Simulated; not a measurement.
# W8Be5Tl, r2SCAN: a self-consistent calculation at fixed positions

Program: an electronic-structure code (development build), plane waves with its own PAW datasets. The cell is a known structure type with other elements put in, at an estimated volume. It was generated, and needn't be a real material.

## Input

Lengths are in Å, energies in eV and positions fractional. Keys for the starting density, mixing and convergence are left out.

```yaml
crystal:
  lattice:
    - [0.0, 3.124832, 0.0]
    - [8.128545, -1.562416, 0.0]
    - [1.972734, 0.0, -7.51962]
  atoms:
    - { symbol: W, position: [0.9262, 0.8524, 0.6613] }
    - { symbol: W, position: [0.0738, 0.1476, 0.3387] }
    - { symbol: Be, position: [0.7954, 0.5908, 0.8336] }
    - { symbol: Be, position: [0.2046, 0.4092, 0.1664] }
    - { symbol: W, position: [0.6681, 0.3362, 0.007] }
    - { symbol: W, position: [0.3319, 0.6638, 0.993] }
    - { symbol: Be, position: [0.1571, 0.3142, 0.5181] }
    - { symbol: Be, position: [0.8429, 0.6858, 0.4819] }
    - { symbol: W, position: [0.585, 0.17, 0.6789] }
    - { symbol: W, position: [0.415, 0.83, 0.3211] }
    - { symbol: W, position: [0.2604, 0.5208, 0.6575] }
    - { symbol: W, position: [0.7396, 0.4792, 0.3425] }
    - { symbol: Be, position: [0.5, 0.0, 0.5] }
    - { symbol: Tl, position: [0.0, 0.0, 0.0] }
kpoints:
  mp_grid: { grid: [6, 3, 3], shift: [0.0, 0.0, 0.0] }
magnetization:
  spin_polarized: false
scf:
  occupations: { method: gaussian, width: 0.2285 }
  lower_state_search: "off"
hamiltonian:
  pseudopotentials: { kind: paw }
  xc: r2scan
basis:
  ecutwfc: 500
```

## Result

- Free energy: -95092.9425 eV per cell, -6792.3530 eV per atom (its zero depends on the PAW datasets)
- Energy extrapolated to zero smearing: -95092.8655 eV per cell
- Valence electrons: 135
- k-points at the start of the run: 28
- Spin: not polarised

Electrons near each atom are the smooth valence density's integral over a sphere (radii in Å: W 1.40, Be 1.31, Tl 1.40). The spheres may overlap, only waves up to 11 Å⁻¹ are summed, and the values aren't ionic charges.

| Atom | Electrons |
|---|---|
| W 1 | 12.62 |
| W 2 | 12.62 |
| Be 3 | 3.69 |
| Be 4 | 3.69 |
| W 5 | 12.47 |
| W 6 | 12.47 |
| Be 7 | 3.65 |
| Be 8 | 3.65 |
| W 9 | 12.48 |
| W 10 | 12.48 |
| W 11 | 12.56 |
| W 12 | 12.56 |
| Be 13 | 3.85 |
| Tl 14 | 11.48 |

Long-wave Fourier components of the smooth valence density, as its integral over the cell times exp(-iG·r), in electrons:

| h k l | d, Å | Re | Im |
|---|---|---|---|
| 0 1 0 | 7.862 | -1.63 | 0.00 |
| 0 0 1 | 7.520 | -4.66 | 0.00 |
| 0 1 1 | 6.290 | -4.59 | 0.00 |
| 0 1 -1 | 4.854 | -0.50 | 0.00 |
| 0 2 0 | 3.931 | 3.33 | 0.00 |
| 0 2 1 | 3.916 | 3.40 | 0.00 |
| 0 1 2 | 3.786 | -2.95 | 0.00 |
| 0 0 2 | 3.760 | 2.16 | 0.00 |
| 0 2 -1 | 3.169 | -5.83 | 0.00 |
| 0 2 2 | 3.145 | 3.03 | 0.00 |
| 0 1 -2 | 3.100 | -2.51 | 0.00 |
| 1 0 0 | 3.065 | -0.22 | 0.00 |
| 1 -1 0 | 3.065 | -0.22 | 0.00 |
| 1 0 1 | 2.889 | -1.43 | 0.00 |

This state isn't known to be the ground state.
